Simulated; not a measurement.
# Fe4Sc12C16, r2SCAN: a self-consistent calculation at fixed positions

Program: an electronic-structure code (development build), plane waves with its own PAW datasets. The cell is strained, with displaced atoms. It was generated, and needn't be a real material.

## Input

Lengths are in Å, energies in eV and positions fractional. Keys for the starting density, mixing and convergence are left out.

```yaml
crystal:
  lattice:
    - [-1.675993, 2.306351, 6.144656]
    - [7.024004, 0.084872, 0.058389]
    - [0.110389, 9.043982, 0.096466]
  atoms:
    - { symbol: Fe, position: [0.004202, 0.257388, 0.993762] }
    - { symbol: Fe, position: [0.998111, 0.753586, 0.993294] }
    - { symbol: Fe, position: [0.99145, 0.248147, 0.506527] }
    - { symbol: Fe, position: [0.006075, 0.756068, 0.500287] }
    - { symbol: Sc, position: [0.996108, 0.000386, 0.250867] }
    - { symbol: Sc, position: [0.000432, 0.49548, 0.247866] }
    - { symbol: Sc, position: [0.998178, 0.999635, 0.749616] }
    - { symbol: Sc, position: [0.001961, 0.496746, 0.742137] }
    - { symbol: Sc, position: [0.62541, 0.412011, 0.59689] }
    - { symbol: Sc, position: [0.61997, 0.909903, 0.59354] }
    - { symbol: Sc, position: [0.628567, 0.409047, 0.092395] }
    - { symbol: Sc, position: [0.619228, 0.898404, 0.092768] }
    - { symbol: Sc, position: [0.383298, 0.096116, 0.898964] }
    - { symbol: Sc, position: [0.373202, 0.589224, 0.904602] }
    - { symbol: Sc, position: [0.376147, 0.101917, 0.404645] }
    - { symbol: Sc, position: [0.382824, 0.592147, 0.40186] }
    - { symbol: C, position: [0.252068, 0.319108, 0.11096] }
    - { symbol: C, position: [0.240895, 0.807639, 0.105692] }
    - { symbol: C, position: [0.252383, 0.31516, 0.599324] }
    - { symbol: C, position: [0.244115, 0.813497, 0.604192] }
    - { symbol: C, position: [0.240793, 0.309768, 0.769153] }
    - { symbol: C, position: [0.248008, 0.812673, 0.769899] }
    - { symbol: C, position: [0.242621, 0.308922, 0.273079] }
    - { symbol: C, position: [0.252498, 0.811594, 0.272746] }
    - { symbol: C, position: [0.747533, 0.186553, 0.39407] }
    - { symbol: C, position: [0.746138, 0.681815, 0.398916] }
    - { symbol: C, position: [0.747529, 0.191562, 0.895804] }
    - { symbol: C, position: [0.74653, 0.682484, 0.892943] }
    - { symbol: C, position: [0.74478, 0.194114, 0.737516] }
    - { symbol: C, position: [0.747389, 0.68236, 0.726553] }
    - { symbol: C, position: [0.752114, 0.195035, 0.229919] }
    - { symbol: C, position: [0.751779, 0.685894, 0.224403] }
kpoints:
  mp_grid: { grid: [3, 3, 2], shift: [0.5, 0.5, 0.5] }
magnetization:
  spin_polarized: false
scf:
  occupations: { method: cold, width: 0.0154 }
  lower_state_search: "off"
hamiltonian:
  pseudopotentials: { kind: paw }
  xc: r2scan
basis:
  ecutwfc: 500
```

## Result

- Free energy: -47670.0122 eV per cell, -1489.6879 eV per atom (its zero depends on the PAW datasets)
- Energy extrapolated to zero smearing: -47670.0122 eV per cell
- Valence electrons: 260
- k-points at the start of the run: 9
- Spin: not polarised

Electrons near each atom are the smooth valence density's integral over a sphere (radii in Å: Fe 1.40, Sc 1.40, C 1.06). The spheres may overlap, only waves up to 11 Å⁻¹ are summed, and the values aren't ionic charges.

| Atom | Electrons |
|---|---|
| Fe 1 | 15.99 |
| Fe 2 | 16.02 |
| Fe 3 | 16.00 |
| Fe 4 | 16.03 |
| Sc 5 | 9.70 |
| Sc 6 | 9.76 |
| Sc 7 | 9.74 |
| Sc 8 | 9.79 |
| Sc 9 | 9.68 |
| Sc 10 | 9.64 |
| Sc 11 | 9.68 |
| Sc 12 | 9.63 |
| Sc 13 | 9.66 |
| Sc 14 | 9.66 |
| Sc 15 | 9.67 |
| Sc 16 | 9.67 |
| C 17 | 4.05 |
| C 18 | 3.92 |
| C 19 | 3.99 |
| C 20 | 3.99 |
| C 21 | 4.00 |
| C 22 | 3.99 |
| C 23 | 4.08 |
| C 24 | 3.93 |
| C 25 | 4.03 |
| C 26 | 3.90 |
| C 27 | 4.08 |
| C 28 | 3.99 |
| C 29 | 4.11 |
| C 30 | 3.99 |
| C 31 | 4.02 |
| C 32 | 3.92 |

Long-wave Fourier components of the smooth valence density, as its integral over the cell times exp(-iG·r), in electrons:

| h k l | d, Å | Re | Im |
|---|---|---|---|
| 0 0 1 | 8.425 | -0.57 | 2.18 |
| 0 1 0 | 6.780 | -1.53 | -0.87 |
| 1 0 0 | 6.133 | 42.5 | 0.59 |
| 1 0 1 | 6.130 | -0.23 | 1.61 |
| 0 1 1 | 5.611 | -0.66 | 0.96 |
| 1 -1 0 | 5.285 | -0.09 | 0.09 |
| 1 -1 1 | 5.005 | 0.53 | -0.38 |
| 0 1 -1 | 5.005 | -2.02 | 0.10 |
| 1 0 -1 | 4.275 | -0.07 | -1.11 |
| 1 0 2 | 4.271 | 29.1 | 0.00 |
| 0 0 2 | 4.213 | 27.3 | 0.70 |
| 1 1 1 | 4.195 | -1.91 | 0.07 |
| 1 -1 -1 | 4.087 | -0.36 | 1.14 |
| 1 1 0 | 4.053 | 0.98 | -0.81 |

This state isn't known to be the ground state.
